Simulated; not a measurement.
# GaAg2Se4Cd, a composed functional: a self-consistent calculation at fixed positions

Program: an electronic-structure code (development build), plane waves with its own PAW datasets. The cell is a known structure type with other elements put in, at an estimated volume. It was generated, and needn't be a real material.

## Input

Lengths are in Å, energies in eV and positions fractional. Keys for the starting density, mixing and convergence are left out.

```yaml
crystal:
  lattice:
    - [0.0, 5.942323, 0.0]
    - [5.942323, 0.0, 0.0]
    - [2.971162, 2.971162, -5.713291]
  atoms:
    - { symbol: Ga, position: [0.5, 0.5, 0.0] }
    - { symbol: Ag, position: [0.25, 0.75, 0.5] }
    - { symbol: Ag, position: [0.75, 0.25, 0.5] }
    - { symbol: Se, position: [0.4042, 0.4042, 0.7326] }
    - { symbol: Se, position: [0.5958, 0.1368, 0.2674] }
    - { symbol: Se, position: [0.8632, 0.8632, 0.7326] }
    - { symbol: Se, position: [0.1368, 0.5958, 0.2674] }
    - { symbol: Cd, position: [0.0, 0.0, 0.0] }
kpoints:
  mp_grid: { grid: [2, 2, 2], shift: [0, 0, 0] }
magnetization:
  spin_polarized: false
scf:
  occupations: { method: fermi_dirac, width: 0.0117 }
hamiltonian:
  pseudopotentials: { kind: paw }
  xc:
    exchange: hjs_pbesol
    correlation: pbesol
    exx: { coeff: 0.167, omega: 0.184 }
basis:
  ecutwfc: 420
```

## Result

The hybrid ran on the mesh above. Its free energy and density were then corrected to a 4×4×3 mesh, by adding the change that a PBEsol run showed between the two meshes.

- Free energy: -48761.1537 eV per cell, -6095.1442 eV per atom (its zero depends on the PAW datasets)
- Valence electrons: 135
- k-points at the start of the run: 4
- Spin: not polarised

Electrons near each atom are the smooth valence density's integral over a sphere (radii in Å: Ga 1.40, Ag 1.40, Se 1.40, Cd 1.40). The spheres may overlap, only waves up to 11 Å⁻¹ are summed, and the values aren't ionic charges.

| Atom | Electrons |
|---|---|
| Ga 1 | 12.07 |
| Ag 2 | 18.27 |
| Ag 3 | 18.27 |
| Se 4 | 15.11 |
| Se 5 | 15.11 |
| Se 6 | 15.11 |
| Se 7 | 15.11 |
| Cd 8 | 18.63 |

Long-wave Fourier components of the smooth valence density, as its integral over the cell times exp(-iG·r), in electrons:

| h k l | d, Å | Re | Im |
|---|---|---|---|
| 0 0 1 | 5.713 | -10.7 | 0.00 |
| 0 1 0 | 5.272 | 1.25 | 0.00 |
| 0 1 1 | 5.272 | 1.25 | 0.00 |
| 1 0 0 | 5.272 | 1.25 | 0.00 |
| 1 0 1 | 5.272 | 1.25 | 0.00 |
| 1 1 1 | 4.202 | -3.20 | 0.00 |
| 1 -1 0 | 4.202 | -3.22 | 0.00 |
| 1 1 2 | 3.385 | 51.2 | -45.7 |
| 1 1 0 | 3.385 | 51.2 | 45.7 |
| 1 -1 1 | 3.385 | 51.2 | 45.7 |
| 1 -1 -1 | 3.385 | 51.2 | -45.7 |
| 0 1 2 | 3.207 | 9.46 | 0.00 |
| 1 0 2 | 3.207 | 9.46 | 0.00 |
| 0 1 -1 | 3.207 | 9.46 | 0.00 |

This state isn't known to be the ground state.
